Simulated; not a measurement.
# O4F4In4, PBE: a self-consistent calculation at fixed positions

Program: an electronic-structure code (development build), plane waves with its own PAW datasets. The cell is strained, with displaced atoms. It was generated, and needn't be a real material.

## Input

Lengths are in Å, energies in eV and positions fractional. Keys for the starting density, mixing and convergence are left out.

```yaml
crystal:
  lattice:
    - [-4.108456, 0.051041, 3.46955]
    - [4.113954, -0.05997, 3.476077]
    - [-0.064912, 5.072121, 3.466353]
  atoms:
    - { symbol: O, position: [0.702021, 0.001575, 0.52336] }
    - { symbol: O, position: [0.98408, 0.252065, 0.991653] }
    - { symbol: O, position: [0.268046, 0.998869, 0.492314] }
    - { symbol: O, position: [0.986792, 0.739678, 0.043491] }
    - { symbol: F, position: [0.520373, 0.512768, 0.984108] }
    - { symbol: F, position: [0.986938, 0.493829, 0.493206] }
    - { symbol: F, position: [0.49562, 0.485158, 0.512033] }
    - { symbol: F, position: [0.476802, 0.993975, 0.025892] }
    - { symbol: In, position: [0.686232, 0.289427, 0.256839] }
    - { symbol: In, position: [0.078494, 0.932858, 0.242114] }
    - { symbol: In, position: [0.308461, 0.681356, 0.767263] }
    - { symbol: In, position: [0.924764, 0.06679, 0.739143] }
kpoints:
  mp_grid: { grid: [4, 4, 4], shift: [0.5, 0.0, 0.0] }
magnetization:
  spin_polarized: false
scf:
  occupations: { method: fermi_dirac }
  lower_state_search: "off"
hamiltonian:
  pseudopotentials: { kind: paw }
  xc: pbe
basis:
  ecutwfc: 420
```

## Result

- Free energy: -27894.7829 eV per cell, -2324.5652 eV per atom (its zero depends on the PAW datasets)
- Energy extrapolated to zero smearing: -27894.7829 eV per cell
- Valence electrons: 104
- k-points at the start of the run: 32
- Spin: not polarised

Electrons near each atom are the smooth valence density's integral over a sphere (radii in Å: O 0.95, F 0.96, In 1.40). The spheres may overlap, only waves up to 11 Å⁻¹ are summed, and the values aren't ionic charges.

| Atom | Electrons |
|---|---|
| O 1 | 5.84 |
| O 2 | 5.80 |
| O 3 | 5.78 |
| O 4 | 5.76 |
| F 5 | 6.71 |
| F 6 | 6.73 |
| F 7 | 6.71 |
| F 8 | 6.77 |
| In 9 | 12.17 |
| In 10 | 11.84 |
| In 11 | 11.77 |
| In 12 | 11.53 |

Long-wave Fourier components of the smooth valence density, as its integral over the cell times exp(-iG·r), in electrons:

| h k l | d, Å | Re | Im |
|---|---|---|---|
| 0 0 1 | 5.075 | 0.20 | -0.92 |
| 0 1 0 | 4.742 | 9.14 | -0.68 |
| 1 0 1 | 4.729 | 7.94 | -2.50 |
| 1 0 0 | 4.670 | 5.95 | 0.73 |
| 0 1 1 | 4.668 | -7.61 | 0.33 |
| 1 -1 0 | 4.110 | -5.06 | -1.01 |
| 1 1 1 | 3.473 | 2.27 | -0.06 |
| 1 -1 1 | 3.237 | -24.1 | 3.06 |
| 1 -1 -1 | 3.153 | 26.0 | -2.64 |
| 0 1 -1 | 2.879 | 7.34 | 4.88 |
| 1 0 2 | 2.872 | -8.81 | -1.13 |
| 1 1 0 | 2.869 | 26.9 | -0.84 |
| 1 1 2 | 2.863 | -26.0 | -1.72 |
| 1 0 -1 | 2.832 | -6.07 | 0.34 |

This state isn't known to be the ground state.
